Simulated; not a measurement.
# Ir4V4, PBE: a self-consistent calculation at fixed positions

Program: an electronic-structure code (development build), plane waves with its own PAW datasets. The cell is strained, with displaced atoms. It was generated, and needn't be a real material.

## Input

Lengths are in Å, energies in eV and positions fractional. Keys for the starting density, mixing and convergence are left out.

```yaml
crystal:
  lattice:
    - [3.842148, -0.075041, -0.047074]
    - [-0.075041, 3.872324, -0.019703]
    - [-0.087755, -0.03673, 7.377956]
  atoms:
    - { symbol: Ir, position: [0.498789, 0.49399, 0.008957] }
    - { symbol: Ir, position: [0.501505, 0.496909, 0.499143] }
    - { symbol: Ir, position: [0.00825, 0.997026, 0.001549] }
    - { symbol: Ir, position: [0.978018, 0.021644, 0.495053] }
    - { symbol: V, position: [0.008198, 0.497333, 0.245471] }
    - { symbol: V, position: [0.986274, 0.508804, 0.758891] }
    - { symbol: V, position: [0.492427, 0.000783, 0.25162] }
    - { symbol: V, position: [0.516188, 0.986965, 0.736275] }
kpoints:
  mp_grid: { grid: [5, 5, 3], shift: [0.0, 0.5, 0.5] }
magnetization:
  spin_polarized: false
scf:
  occupations: { method: fermi_dirac }
  lower_state_search: "off"
hamiltonian:
  pseudopotentials: { kind: paw }
  xc: pbe
basis:
  ecutwfc: 420
```

## Result

- Free energy: -59394.6159 eV per cell, -7424.3270 eV per atom (its zero depends on the PAW datasets)
- Energy extrapolated to zero smearing: -59394.4728 eV per cell
- Valence electrons: 120
- k-points at the start of the run: 38
- Spin: not polarised

Electrons near each atom are the smooth valence density's integral over a sphere (radii in Å: Ir 1.40, V 1.40). The spheres may overlap, only waves up to 11 Å⁻¹ are summed, and the values aren't ionic charges.

| Atom | Electrons |
|---|---|
| Ir 1 | 16.26 |
| Ir 2 | 16.27 |
| Ir 3 | 16.26 |
| Ir 4 | 16.28 |
| V 5 | 12.62 |
| V 6 | 12.51 |
| V 7 | 12.63 |
| V 8 | 12.53 |

Long-wave Fourier components of the smooth valence density, as its integral over the cell times exp(-iG·r), in electrons:

| h k l | d, Å | Re | Im |
|---|---|---|---|
| 0 0 1 | 7.376 | -0.16 | -1.64 |
| 0 1 0 | 3.870 | -0.12 | -0.99 |
| 1 0 0 | 3.839 | -0.12 | 1.94 |
| 0 0 2 | 3.688 | 9.17 | -1.64 |
| 0 1 -1 | 3.442 | 0.01 | 1.29 |
| 1 0 -1 | 3.440 | 4.36 | -2.65 |
| 0 1 1 | 3.412 | -3.03 | 1.68 |
| 1 0 1 | 3.372 | -0.83 | -2.07 |
| 1 -1 0 | 2.780 | 5.18 | 1.77 |
| 1 0 -2 | 2.693 | -0.07 | -2.77 |
| 0 1 -2 | 2.684 | -0.07 | -2.10 |
| 1 1 0 | 2.674 | 4.72 | 0.08 |
| 0 1 2 | 2.656 | 0.12 | -2.69 |
| 1 0 2 | 2.628 | -0.17 | 2.90 |

This state isn't known to be the ground state.
